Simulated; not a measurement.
# K2O6NaOs, a composed functional: a self-consistent calculation at fixed positions

Program: an electronic-structure code (development build), plane waves with its own PAW datasets. The cell is a known structure type with other elements put in, then strained and with its atoms displaced. It was generated, and needn't be a real material.

## Input

Lengths are in Å, energies in eV and positions fractional. Keys for the starting density, mixing and convergence are left out.

```yaml
crystal:
  lattice:
    - [-0.04157, 3.861049, 4.270079]
    - [3.97654, -0.010334, 4.238843]
    - [3.950159, 3.803432, 0.016047]
  atoms:
    - { symbol: K, position: [0.279234, 0.239779, 0.221932] }
    - { symbol: K, position: [0.762231, 0.732561, 0.737483] }
    - { symbol: O, position: [0.766052, 0.205553, 0.23203] }
    - { symbol: O, position: [0.21354, 0.773816, 0.2635] }
    - { symbol: O, position: [0.191966, 0.79202, 0.76586] }
    - { symbol: O, position: [0.77576, 0.190188, 0.799075] }
    - { symbol: O, position: [0.238333, 0.189639, 0.781936] }
    - { symbol: O, position: [0.746693, 0.81873, 0.224283] }
    - { symbol: Na, position: [0.527953, 0.504113, 0.473228] }
    - { symbol: Os, position: [0.001295, 0.978704, 0.021307] }
kpoints:
  mp_grid: { grid: [4, 4, 4], shift: [0.0, 0.0, 0.5] }
magnetization:
  spin_polarized: false
scf:
  occupations: { method: fermi_dirac, width: 0.0298 }
  lower_state_search: "off"
hamiltonian:
  pseudopotentials: { kind: paw }
  xc:
    exchange: { pbe: { weight: 1.0, kappa: 1.144, mu: 0.1895 } }
    correlation: pbe
basis:
  ecutwfc: 420
```

## Result

- Free energy: -19284.5037 eV per cell, -1928.4504 eV per atom (its zero depends on the PAW datasets)
- Energy extrapolated to zero smearing: -19284.4872 eV per cell
- Valence electrons: 79
- k-points at the start of the run: 32
- Spin: not polarised

Electrons near each atom are the smooth valence density's integral over a sphere (radii in Å: K 1.40, O 0.95, Na 1.40, Os 1.40). The spheres may overlap, only waves up to 11 Å⁻¹ are summed, and the values aren't ionic charges.

| Atom | Electrons |
|---|---|
| K 1 | 7.91 |
| K 2 | 7.90 |
| O 3 | 5.80 |
| O 4 | 5.79 |
| O 5 | 5.74 |
| O 6 | 5.82 |
| O 7 | 5.63 |
| O 8 | 5.78 |
| Na 9 | 8.73 |
| Os 10 | 17.63 |

Long-wave Fourier components of the smooth valence density, as its integral over the cell times exp(-iG·r), in electrons:

| h k l | d, Å | Re | Im |
|---|---|---|---|
| 1 0 0 | 4.684 | 8.47 | 1.72 |
| 0 1 0 | 4.638 | 13.7 | 1.96 |
| 1 1 1 | 4.617 | 9.23 | 0.35 |
| 0 0 1 | 4.592 | 9.04 | -3.04 |
| 1 1 0 | 4.246 | 16.9 | 3.29 |
| 0 1 1 | 3.984 | 16.7 | -3.07 |
| 1 0 1 | 3.837 | 16.1 | 1.70 |
| 1 0 -1 | 2.910 | 15.8 | -3.28 |
| 1 2 1 | 2.900 | 18.2 | 1.82 |
| 2 1 1 | 2.864 | 15.9 | 0.16 |
| 0 1 -1 | 2.830 | 17.5 | -1.85 |
| 1 -1 0 | 2.788 | 16.5 | -3.89 |
| 1 1 2 | 2.740 | 15.6 | 2.31 |
| 2 1 0 | 2.535 | 1.47 | 3.30 |

This state isn't known to be the ground state.
